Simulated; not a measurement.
# PtSn, a composed functional: a self-consistent calculation at fixed positions

Program: an electronic-structure code (development build), plane waves with its own PAW datasets. The cell is a known structure type with other elements put in, then strained and with its atoms displaced. It was generated, and needn't be a real material.

## Input

Lengths are in Å, energies in eV and positions fractional. Keys for the starting density, mixing and convergence are left out.

```yaml
crystal:
  lattice:
    - [3.297359, 0.004767, 0.032501]
    - [0.004767, 3.226317, 0.0041]
    - [0.042033, 0.005302, 4.152342]
  atoms:
    - { symbol: Pt, position: [0.522745, 0.574988, 0.46705] }
    - { symbol: Sn, position: [0.060606, 0.012049, 0.993613] }
kpoints:
  mp_grid: { grid: [4, 4, 3], shift: [0, 0, 0] }
magnetization:
  spin_polarized: false
scf:
  occupations: { method: cold, width: 0.0952 }
hamiltonian:
  pseudopotentials: { kind: paw }
  xc:
    exchange: hjs_pbesol
    correlation: pbesol
    exx: { coeff: 0.184, omega: 0.234 }
basis:
  ecutwfc: 420
```

## Result

The hybrid ran on the mesh above. Its free energy and density were then corrected to a 6×6×4 mesh, by adding the change that a PBEsol run showed between the two meshes.

- Free energy: -18379.2792 eV per cell, -9189.6396 eV per atom (its zero depends on the PAW datasets)
- Valence electrons: 32
- k-points at the start of the run: 26
- Spin: not polarised

Electrons near each atom are the smooth valence density's integral over a sphere (radii in Å: Pt 1.40, Sn 1.40). The spheres may overlap, only waves up to 11 Å⁻¹ are summed, and the values aren't ionic charges.

| Atom | Electrons |
|---|---|
| Pt 1 | 16.79 |
| Sn 2 | 12.06 |

Long-wave Fourier components of the smooth valence density, as its integral over the cell times exp(-iG·r), in electrons:

| h k l | d, Å | Re | Im |
|---|---|---|---|
| 0 0 1 | 4.152 | -3.30 | -2.43 |
| 1 0 0 | 3.297 | -3.57 | -1.58 |
| 0 1 0 | 3.226 | -1.77 | 4.64 |
| 1 0 1 | 2.607 | 16.1 | -1.74 |
| 1 0 -1 | 2.557 | 14.9 | -5.99 |
| 0 1 1 | 2.551 | 15.7 | -2.63 |
| 0 1 -1 | 2.544 | 13.9 | -6.54 |
| 1 1 0 | 2.309 | 12.2 | -7.38 |
| 1 -1 0 | 2.303 | 13.5 | 0.74 |
| 0 0 2 | 2.076 | 11.7 | 3.18 |
| 1 1 1 | 2.032 | -1.12 | 0.43 |
| 1 -1 1 | 2.024 | -0.46 | -4.71 |
| 1 1 -1 | 2.005 | 0.24 | 2.19 |
| 1 -1 -1 | 2.003 | -1.41 | -2.55 |

This state isn't known to be the ground state.
